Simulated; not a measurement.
# LuSnAu, a composed functional with spin-orbit coupling: a self-consistent calculation at fixed positions

Program: an electronic-structure code (development build), plane waves with its own PAW datasets. The cell is a crystal's, with a point defect. It was generated, and needn't be a real material.

## Input

Lengths are in Å, energies in eV and positions fractional. Keys for the starting density, mixing and convergence are left out.

```yaml
crystal:
  lattice:
    - [-0.010585, 3.183169, 3.156705]
    - [3.281917, -0.090503, 3.236623]
    - [3.173779, 3.154949, 0.017635]
  atoms:
    - { symbol: Lu, position: [0.004599, 0.011246, 0.981407] }
    - { symbol: Sn, position: [0.514579, 0.508738, 0.491412] }
    - { symbol: Au, position: [0.244733, 0.252889, 0.253844] }
kpoints:
  mp_grid: { grid: [3, 3, 3], shift: [0, 0, 0] }
magnetization:
  noncollinear: true
  spin_orbit: true
scf:
  occupations: { method: fermi_dirac, width: 0.0977 }
hamiltonian:
  pseudopotentials: { kind: paw_fr }
  xc: { exchange: pbe, correlation: pbe, exx: { coeff: 0.349 } }
basis:
  ecutwfc: 420
```

## Result

The hybrid ran on the mesh above. Its free energy and density were then corrected to a 5×5×5 mesh, by adding the change that a PBE run showed between the two meshes.

- Free energy: -33905.2391 eV per cell, -11301.7464 eV per atom (its zero depends on the PAW datasets)
- Valence electrons: 58
- k-points at the start of the run: 14
- Spin: spinor wavefunctions, with every site's spin moment under 0.01 μB

Electrons near each atom are the smooth valence density's integral over a sphere (radii in Å: Lu 1.40, Sn 1.40, Au 1.40). The spheres may overlap, only waves up to 11 Å⁻¹ are summed, and the values aren't ionic charges.

| Atom | Electrons |
|---|---|
| Lu 1 | 22.97 |
| Sn 2 | 12.44 |
| Au 3 | 18.25 |

Long-wave Fourier components of the smooth valence density, as the integral over the cell of the density times exp(-iG·r), in electrons:

| h k l | d, Å | Re | Im |
|---|---|---|---|
| 0 1 0 | 3.815 | 9.29 | -14.8 |
| 1 0 0 | 3.691 | 9.99 | -13.4 |
| 1 1 1 | 3.675 | 9.66 | 14.9 |
| 0 0 1 | 3.649 | 9.02 | -11.9 |
| 0 1 1 | 3.230 | 14.1 | 1.34 |
| 1 0 1 | 3.212 | 14.0 | 1.14 |
| 1 1 0 | 3.186 | 13.8 | -3.22 |
| 1 -1 0 | 2.320 | 29.4 | 0.81 |
| 1 2 1 | 2.303 | 29.1 | -1.90 |
| 0 1 -1 | 2.284 | 28.6 | -3.24 |
| 2 1 1 | 2.241 | 28.2 | -1.06 |
| 1 1 2 | 2.237 | 28.1 | 1.35 |
| 1 0 -1 | 2.235 | 27.9 | -2.40 |
| 0 2 1 | 1.984 | 7.77 | 6.75 |

This state isn't known to be the ground state.
